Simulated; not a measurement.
# Se4Cl3Nb2, PBE: a self-consistent calculation at fixed positions

Program: an electronic-structure code (development build), plane waves with its own PAW datasets. The cell is a crystal's, with a point defect. It was generated, and needn't be a real material.

## Input

Lengths are in Å, energies in eV and positions fractional. Keys for the starting density, mixing and convergence are left out.

```yaml
crystal:
  lattice:
    - [3.350489, 5.692786, 0.01536]
    - [-3.289597, 5.694166, -0.030207]
    - [-0.029293, -3.13979, 6.600943]
  atoms:
    - { symbol: Se, position: [0.042008, 0.745367, 0.138765] }
    - { symbol: Se, position: [0.957535, 0.258503, 0.871465] }
    - { symbol: Cl, position: [0.353315, 0.419777, 0.768144] }
    - { symbol: Se, position: [0.093202, 0.08126, 0.326714] }
    - { symbol: Se, position: [0.907808, 0.927611, 0.673398] }
    - { symbol: Nb, position: [0.247866, 0.877209, 0.999362] }
    - { symbol: Nb, position: [0.749961, 0.118789, 0.003844] }
    - { symbol: Cl, position: [0.514651, 0.835108, 0.766759] }
    - { symbol: Cl, position: [0.48371, 0.16755, 0.228128] }
kpoints:
  mp_grid: { grid: [3, 3, 3], shift: [0.0, 0.5, 0.5] }
magnetization:
  spin_polarized: false
scf:
  occupations: { method: methfessel_paxton, width: 0.2515 }
  lower_state_search: "off"
hamiltonian:
  pseudopotentials: { kind: paw }
  xc: pbe
total_charge: -2
basis:
  ecutwfc: 420
```

## Result

- Free energy: -34210.7510 eV per cell, -3801.1946 eV per atom (its zero depends on the PAW datasets)
- Energy extrapolated to zero smearing: -34210.7463 eV per cell
- Valence electrons: 113
- k-points at the start of the run: 14
- Spin: not polarised

Electrons near each atom are the smooth valence density's integral over a sphere (radii in Å: Se 1.40, Cl 1.28, Nb 1.40). The spheres may overlap, only waves up to 11 Å⁻¹ are summed, and the values aren't ionic charges.

| Atom | Electrons |
|---|---|
| Se 1 | 15.38 |
| Se 2 | 15.37 |
| Cl 3 | 6.24 |
| Se 4 | 15.33 |
| Se 5 | 15.35 |
| Nb 6 | 11.51 |
| Nb 7 | 11.52 |
| Cl 8 | 6.26 |
| Cl 9 | 6.27 |

Long-wave Fourier components of the smooth valence density, as its integral over the cell times exp(-iG·r), in electrons:

| h k l | d, Å | Re | Im |
|---|---|---|---|
| 0 0 1 | 6.597 | 30.4 | 5.22 |
| 1 0 0 | 5.594 | 36.0 | -4.63 |
| 0 1 0 | 5.560 | 39.7 | -3.34 |
| 1 1 -1 | 5.312 | 9.11 | -0.38 |
| 1 1 0 | 5.138 | 27.9 | 5.31 |
| 0 1 -1 | 4.857 | 0.37 | 4.01 |
| 1 0 -1 | 4.854 | 20.6 | 3.55 |
| 1 0 1 | 3.852 | -8.60 | -3.43 |
| 0 1 1 | 3.827 | 3.92 | -4.45 |
| 1 1 -2 | 3.559 | -33.2 | -4.45 |
| 1 1 1 | 3.405 | 10.0 | 1.02 |
| 1 -1 0 | 3.320 | 6.37 | 2.05 |
| 0 0 2 | 3.298 | -12.4 | 0.46 |
| 2 1 -1 | 3.290 | 6.71 | -4.37 |

This state isn't known to be the ground state.
